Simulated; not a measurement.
# Cs2Fe4S5Se, r2SCAN: a self-consistent calculation at fixed positions

Program: an electronic-structure code (development build), plane waves with its own PAW datasets. The cell is a crystal's, with a point defect. It was generated, and needn't be a real material.

## Input

Lengths are in Å, energies in eV and positions fractional. Keys for the starting density, mixing and convergence are left out.

```yaml
crystal:
  lattice:
    - [4.735251, 5.760856, -0.000133]
    - [4.736586, -5.761953, 0.000703]
    - [-0.000328, 0.000396, -5.454295]
  atoms:
    - { symbol: Cs, position: [0.661617, 0.343245, 0.752669] }
    - { symbol: Cs, position: [0.326594, 0.657403, 0.237762] }
    - { symbol: Fe, position: [0.845496, 0.85584, 0.012176] }
    - { symbol: Fe, position: [0.125343, 0.141657, 0.503243] }
    - { symbol: Fe, position: [0.149645, 0.143825, 0.996686] }
    - { symbol: Fe, position: [0.865613, 0.861594, 0.498672] }
    - { symbol: S, position: [0.114838, 0.891988, 0.715662] }
    - { symbol: Se, position: [0.887899, 0.116421, 0.242521] }
    - { symbol: S, position: [0.615279, 0.836466, 0.776677] }
    - { symbol: S, position: [0.389662, 0.162362, 0.237774] }
    - { symbol: S, position: [0.844992, 0.631785, 0.236338] }
    - { symbol: S, position: [0.169483, 0.372256, 0.749696] }
kpoints:
  mp_grid: { grid: [3, 3, 4], shift: [0.0, 0.0, 0.0] }
magnetization:
  spin_polarized: false
scf:
  occupations: { method: fermi_dirac }
  lower_state_search: "off"
hamiltonian:
  pseudopotentials: { kind: paw }
  xc: r2scan
total_charge: -2
basis:
  ecutwfc: 500
```

## Result

- Free energy: -39313.8251 eV per cell, -3276.1521 eV per atom (its zero depends on the PAW datasets)
- Energy extrapolated to zero smearing: -39313.6924 eV per cell
- Valence electrons: 130
- k-points at the start of the run: 19
- Spin: not polarised

Electrons near each atom are the smooth valence density's integral over a sphere (radii in Å: Cs 1.40, Fe 1.40, S 1.32, Se 1.40). The spheres may overlap, only waves up to 11 Å⁻¹ are summed, and the values aren't ionic charges.

| Atom | Electrons |
|---|---|
| Cs 1 | 6.73 |
| Cs 2 | 6.73 |
| Fe 3 | 16.30 |
| Fe 4 | 16.26 |
| Fe 5 | 16.11 |
| Fe 6 | 16.14 |
| S 7 | 5.56 |
| Se 8 | 15.47 |
| S 9 | 5.46 |
| S 10 | 5.40 |
| S 11 | 5.59 |
| S 12 | 5.56 |

Long-wave Fourier components of the smooth valence density, as its integral over the cell times exp(-iG·r), in electrons:

| h k l | d, Å | Re | Im |
|---|---|---|---|
| 0 1 0 | 7.318 | 43.1 | -6.68 |
| 1 0 0 | 7.316 | 43.4 | 6.59 |
| 1 -1 0 | 5.761 | 58.7 | 10.5 |
| 0 0 1 | 5.454 | 1.75 | -10.1 |
| 1 1 0 | 4.736 | 0.36 | 0.26 |
| 0 1 -1 | 4.374 | 1.67 | 7.25 |
| 1 0 -1 | 4.373 | -9.27 | 8.74 |
| 1 0 1 | 4.373 | 1.37 | -6.86 |
| 0 1 1 | 4.373 | -3.21 | -7.15 |
| 1 -1 1 | 3.961 | 9.37 | 0.04 |
| 1 -1 -1 | 3.961 | -9.48 | 1.98 |
| 0 2 0 | 3.659 | -15.6 | -8.63 |
| 2 0 0 | 3.658 | -13.8 | 8.20 |
| 1 1 -1 | 3.576 | -7.53 | 8.23 |

This state isn't known to be the ground state.
